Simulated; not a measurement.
# Mo4N2, r2SCANh: a self-consistent calculation at fixed positions

Program: an electronic-structure code (development build), plane waves with its own PAW datasets. The cell is a known structure type with other elements put in, then strained and with its atoms displaced. It was generated, and needn't be a real material.

## Input

Lengths are in Å, energies in eV and positions fractional. Keys for the starting density, mixing and convergence are left out.

```yaml
crystal:
  lattice:
    - [3.057619, 0.006622, 0.001551]
    - [0.006622, 3.073358, -0.010801]
    - [0.003926, -0.027345, 7.752699]
  atoms:
    - { symbol: Mo, position: [0.995332, 0.533571, 0.877592], spin: 2.0 }
    - { symbol: Mo, position: [0.412577, 0.004102, 0.087973], spin: 2.0 }
    - { symbol: Mo, position: [0.04226, 0.498853, 0.341846], spin: 2.0 }
    - { symbol: Mo, position: [0.461957, 0.048043, 0.647064], spin: 2.0 }
    - { symbol: "N", position: [0.938729, 0.481912, 0.606259] }
    - { symbol: "N", position: [0.596556, 0.040551, 0.387379] }
kpoints:
  mp_grid: { grid: [4, 4, 1], shift: [0, 0, 0] }
magnetization:
  spin_polarized: true
scf:
  occupations: { method: fermi_dirac }
hamiltonian:
  pseudopotentials: { kind: paw }
  xc: r2scanh
basis:
  ecutwfc: 500
```

## Result

The hybrid ran on the mesh above. Its free energy and density were then corrected to a 6×6×3 mesh, by adding the change that an r2SCAN run showed between the two meshes.

- Free energy: -20638.1386 eV per cell, -3439.6898 eV per atom (its zero depends on the PAW datasets)
- Valence electrons: 66
- k-points at the start of the run: 10
- Spin: collinear
- Total spin moment of the cell: about -0.2 μB

Electrons near each atom are the smooth valence density's integral over a sphere (radii in Å: Mo 1.40, N 1.02). The spheres may overlap, only waves up to 11 Å⁻¹ are summed, and the values aren't ionic charges. The spin moments are the program's own, from other spheres that don't overlap.

| Atom | Electrons | Spin moment, μB |
|---|---|---|
| Mo 1 | 12.98 | 0.00 |
| Mo 2 | 12.81 | -0.05 |
| Mo 3 | 13.02 | -0.03 |
| Mo 4 | 13.14 | -0.06 |
| N 5 | 5.18 | -0.01 |
| N 6 | 5.10 | 0.00 |

Long-wave Fourier components of the smooth valence density, as its integral over the cell times exp(-iG·r), in electrons:

| h k l | d, Å | Re | Im |
|---|---|---|---|
| 0 0 1 | 7.753 | -1.80 | 1.52 |
| 0 0 2 | 3.876 | -0.32 | 0.64 |
| 0 1 0 | 3.073 | -0.28 | -2.27 |
| 1 0 0 | 3.058 | 1.49 | -4.58 |
| 0 1 -1 | 2.864 | 0.75 | 4.34 |
| 0 1 1 | 2.850 | 1.23 | 2.14 |
| 1 0 1 | 2.845 | -1.86 | -3.19 |
| 1 0 -1 | 2.843 | 1.97 | -3.79 |
| 0 0 3 | 2.584 | 10.1 | -0.20 |
| 0 1 -2 | 2.417 | 5.72 | 16.7 |
| 1 0 2 | 2.402 | -5.90 | 16.3 |
| 0 1 2 | 2.400 | 0.42 | -15.9 |
| 1 0 -2 | 2.399 | 0.88 | -16.0 |
| 1 1 0 | 2.172 | -22.7 | 0.69 |

This state isn't known to be the ground state.
